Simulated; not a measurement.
# Co2AlMg2, r2SCAN: a self-consistent calculation at fixed positions

Program: an electronic-structure code (development build), plane waves with its own PAW datasets. The cell is a known structure type with other elements put in, then strained and with its atoms displaced. It was generated, and needn't be a real material.

## Input

Lengths are in Å, energies in eV and positions fractional. Keys for the starting density, mixing and convergence are left out.

```yaml
crystal:
  lattice:
    - [-1.821707, 2.454931, 3.823388]
    - [3.676946, 0.008758, 0.010465]
    - [1.83346, 2.495406, -3.843839]
  atoms:
    - { symbol: Co, position: [0.72155, 0.507558, 0.714847] }
    - { symbol: Co, position: [0.270904, 0.501814, 0.279185] }
    - { symbol: Al, position: [0.997604, 0.02757, 0.98194] }
    - { symbol: Mg, position: [0.292326, 0.800137, 0.707486] }
    - { symbol: Mg, position: [0.71102, 0.199848, 0.29385] }
kpoints:
  mp_grid: { grid: [4, 5, 4], shift: [0.5, 0.5, 0.5] }
magnetization:
  spin_polarized: false
scf:
  occupations: { method: fermi_dirac }
  lower_state_search: "off"
hamiltonian:
  pseudopotentials: { kind: paw }
  xc: r2scan
basis:
  ecutwfc: 500
```

## Result

- Free energy: -14655.7835 eV per cell, -2931.1567 eV per atom (its zero depends on the PAW datasets)
- Energy extrapolated to zero smearing: -14655.7215 eV per cell
- Valence electrons: 57
- k-points at the start of the run: 40
- Spin: not polarised

Electrons near each atom are the smooth valence density's integral over a sphere (radii in Å: Co 1.39, Al 1.40, Mg 1.40). The spheres may overlap, only waves up to 11 Å⁻¹ are summed, and the values aren't ionic charges.

| Atom | Electrons |
|---|---|
| Co 1 | 17.13 |
| Co 2 | 17.07 |
| Al 3 | 2.64 |
| Mg 4 | 9.25 |
| Mg 5 | 9.24 |

Long-wave Fourier components of the smooth valence density, as its integral over the cell times exp(-iG·r), in electrons:

| h k l | d, Å | Re | Im |
|---|---|---|---|
| 0 0 1 | 4.176 | -8.83 | 0.07 |
| 1 0 0 | 4.145 | -7.21 | -0.04 |
| 1 0 -1 | 3.839 | 15.7 | 0.11 |
| 0 1 0 | 3.324 | -21.2 | 0.64 |
| 1 -1 -1 | 3.309 | -22.7 | -0.86 |
| 0 1 1 | 2.958 | -9.11 | -0.03 |
| 1 -1 0 | 2.945 | -9.38 | 0.47 |
| 1 0 1 | 2.475 | -8.00 | -1.06 |
| 0 1 -1 | 2.347 | 15.2 | -0.20 |
| 1 -1 -2 | 2.344 | 16.1 | 0.06 |
| 1 1 0 | 2.343 | 13.6 | -0.14 |
| 2 -1 -1 | 2.326 | 13.9 | -0.01 |
| 1 0 -2 | 2.281 | 3.72 | 0.05 |
| 2 0 -1 | 2.266 | 6.49 | -0.21 |

This state isn't known to be the ground state.
